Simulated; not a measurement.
# OsNi3P4Zr2, BLYP: a self-consistent calculation at fixed positions

Program: an electronic-structure code (development build), plane waves with its own PAW datasets. The cell is a crystal's, with a point defect. It was generated, and needn't be a real material.

## Input

Lengths are in Å, energies in eV and positions fractional. Keys for the starting density, mixing and convergence are left out.

```yaml
crystal:
  lattice:
    - [-1.869752, 1.844637, 4.597052]
    - [3.832607, 0.072756, 0.00847]
    - [2.015265, 5.47586, -4.512308]
  atoms:
    - { symbol: Os, position: [0.156913, 0.265821, 0.618686] }
    - { symbol: Ni, position: [0.583393, 0.335095, 0.111443] }
    - { symbol: Ni, position: [0.411891, 0.784047, 0.869594] }
    - { symbol: Ni, position: [0.867411, 0.69406, 0.382678] }
    - { symbol: P, position: [0.059899, 0.393142, 0.29891] }
    - { symbol: P, position: [0.520479, 0.314673, 0.813905] }
    - { symbol: P, position: [0.462246, 0.652057, 0.191676] }
    - { symbol: P, position: [0.920657, 0.532905, 0.719712] }
    - { symbol: Zr, position: [0.024746, 0.031093, 0.975577] }
    - { symbol: Zr, position: [0.51822, 0.081992, 0.452532] }
kpoints:
  mp_grid: { grid: [4, 5, 3], shift: [0.5, 0.0, 0.0] }
magnetization:
  spin_polarized: false
scf:
  occupations: { method: fermi_dirac }
  lower_state_search: "off"
hamiltonian:
  pseudopotentials: { kind: paw }
  xc: blyp
total_charge: 1
basis:
  ecutwfc: 420
```

## Result

- Free energy: -40403.5706 eV per cell, -4040.3571 eV per atom (its zero depends on the PAW datasets)
- Energy extrapolated to zero smearing: -40403.4952 eV per cell
- Valence electrons: 113
- k-points at the start of the run: 30
- Spin: not polarised

Electrons near each atom are the smooth valence density's integral over a sphere (radii in Å: Os 1.40, Ni 1.38, P 1.39, Zr 1.40). The spheres may overlap, only waves up to 11 Å⁻¹ are summed, and the values aren't ionic charges.

| Atom | Electrons |
|---|---|
| Os 1 | 15.92 |
| Ni 2 | 18.92 |
| Ni 3 | 18.82 |
| Ni 4 | 18.61 |
| P 5 | 5.43 |
| P 6 | 6.94 |
| P 7 | 6.11 |
| P 8 | 5.36 |
| Zr 9 | 10.19 |
| Zr 10 | 10.21 |

Long-wave Fourier components of the smooth valence density, as its integral over the cell times exp(-iG·r), in electrons:

| h k l | d, Å | Re | Im |
|---|---|---|---|
| 0 0 1 | 6.741 | 2.91 | -1.65 |
| 1 0 0 | 4.740 | -10.3 | 0.48 |
| 1 0 -1 | 4.579 | -42.7 | -3.21 |
| 0 1 0 | 3.538 | -4.12 | -1.32 |
| 1 -1 -1 | 3.529 | 20.1 | 7.63 |
| 1 0 1 | 3.423 | 2.11 | -3.59 |
| 0 1 1 | 3.398 | 0.91 | 8.60 |
| 0 0 2 | 3.371 | 8.39 | 10.7 |
| 1 -1 0 | 3.290 | 3.85 | -12.2 |
| 1 0 -2 | 3.246 | 4.66 | -1.18 |
| 1 -1 -2 | 2.985 | 7.31 | 6.17 |
| 0 1 -1 | 2.922 | 3.49 | -9.40 |
| 0 1 2 | 2.698 | -29.8 | 5.03 |
| 1 -1 1 | 2.595 | -27.2 | -1.75 |

This state isn't known to be the ground state.
